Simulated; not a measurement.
# P2O7Cu2, a composed functional: a self-consistent calculation at fixed positions

Program: an electronic-structure code (development build), plane waves with its own PAW datasets. The cell is a slab in vacuum. It was generated, and needn't be a real material.

## Input

Lengths are in Å, energies in eV and positions fractional. Keys for the starting density, mixing and convergence are left out.

```yaml
crystal:
  lattice:
    - [5.41645, 0.0, 0.0]
    - [-0.92512, -5.358868, 0.0]
    - [0.0, 0.0, 20.99858193]
  atoms:
    - { symbol: P, position: [0.214255, 0.210992, 0.40478924] }
    - { symbol: P, position: [0.988898, 0.996526, 0.57515476] }
    - { symbol: O, position: [0.210182, 0.220159, 0.59521076] }
    - { symbol: O, position: [0.101019, 0.407324, 0.44384937] }
    - { symbol: O, position: [0.794078, 0.106562, 0.53863866] }
    - { symbol: O, position: [0.103037, 0.802205, 0.53663818] }
    - { symbol: O, position: [0.403704, 0.101358, 0.44305126] }
    - { symbol: O, position: [0.537252, 0.541706, 0.54986582] }
    - { symbol: O, position: [0.659316, 0.666449, 0.43200261] }
    - { symbol: Cu, position: [0.782872, 0.417299, 0.49032703] }
    - { symbol: Cu, position: [0.412101, 0.796063, 0.4916895] }
kpoints:
  mp_grid: { grid: [4, 4, 1], shift: [0.0, 0.5, 0.0] }
magnetization:
  spin_polarized: false
scf:
  occupations: { method: fermi_dirac }
  lower_state_search: "off"
hamiltonian:
  pseudopotentials: { kind: paw }
  xc: { exchange: rpbe, correlation: lda }
efield:
  axis: 3
  dipole_correction: true
  amplitude: 0.218
basis:
  ecutwfc: 420
```

## Result

- Free energy: -18905.0914 eV per cell, -1718.6447 eV per atom (its zero depends on the PAW datasets)
- Energy extrapolated to zero smearing: -18904.9832 eV per cell
- Valence electrons: 90
- k-points at the start of the run: 8
- Spin: not polarised

Electrons near each atom are the smooth valence density's integral over a sphere (radii in Å: P 1.39, O 0.95, Cu 1.40). The spheres may overlap, only waves up to 11 Å⁻¹ are summed, and the values aren't ionic charges.

| Atom | Electrons |
|---|---|
| P 1 | 6.84 |
| P 2 | 7.92 |
| O 3 | 5.62 |
| O 4 | 5.84 |
| O 5 | 5.89 |
| O 6 | 5.86 |
| O 7 | 5.90 |
| O 8 | 5.36 |
| O 9 | 5.40 |
| Cu 10 | 18.54 |
| Cu 11 | 18.62 |

Long-wave Fourier components of the smooth valence density, as its integral over the cell times exp(-iG·r), in electrons:

| h k l | d, Å | Re | Im |
|---|---|---|---|
| 0 0 1 | 20.999 | -84.8 | -1.30 |
| 0 0 2 | 10.499 | 71.0 | 2.58 |
| 0 0 3 | 7.000 | -52.6 | -3.85 |
| 0 1 0 | 5.359 | -7.01 | 0.84 |
| 1 0 0 | 5.338 | -8.17 | 0.72 |
| 0 0 4 | 5.250 | 34.5 | 5.18 |
| 0 1 1 | 5.192 | 7.95 | 0.88 |
| 0 1 -1 | 5.192 | 6.72 | -5.41 |
| 1 0 1 | 5.173 | 9.01 | 1.16 |
| 1 0 -1 | 5.173 | 7.98 | -5.38 |
| 0 1 2 | 4.773 | -8.92 | 0.20 |
| 0 1 -2 | 4.773 | -7.21 | 11.5 |
| 1 0 2 | 4.758 | -9.95 | -0.24 |
| 1 0 -2 | 4.758 | -8.51 | 11.4 |

This state isn't known to be the ground state.
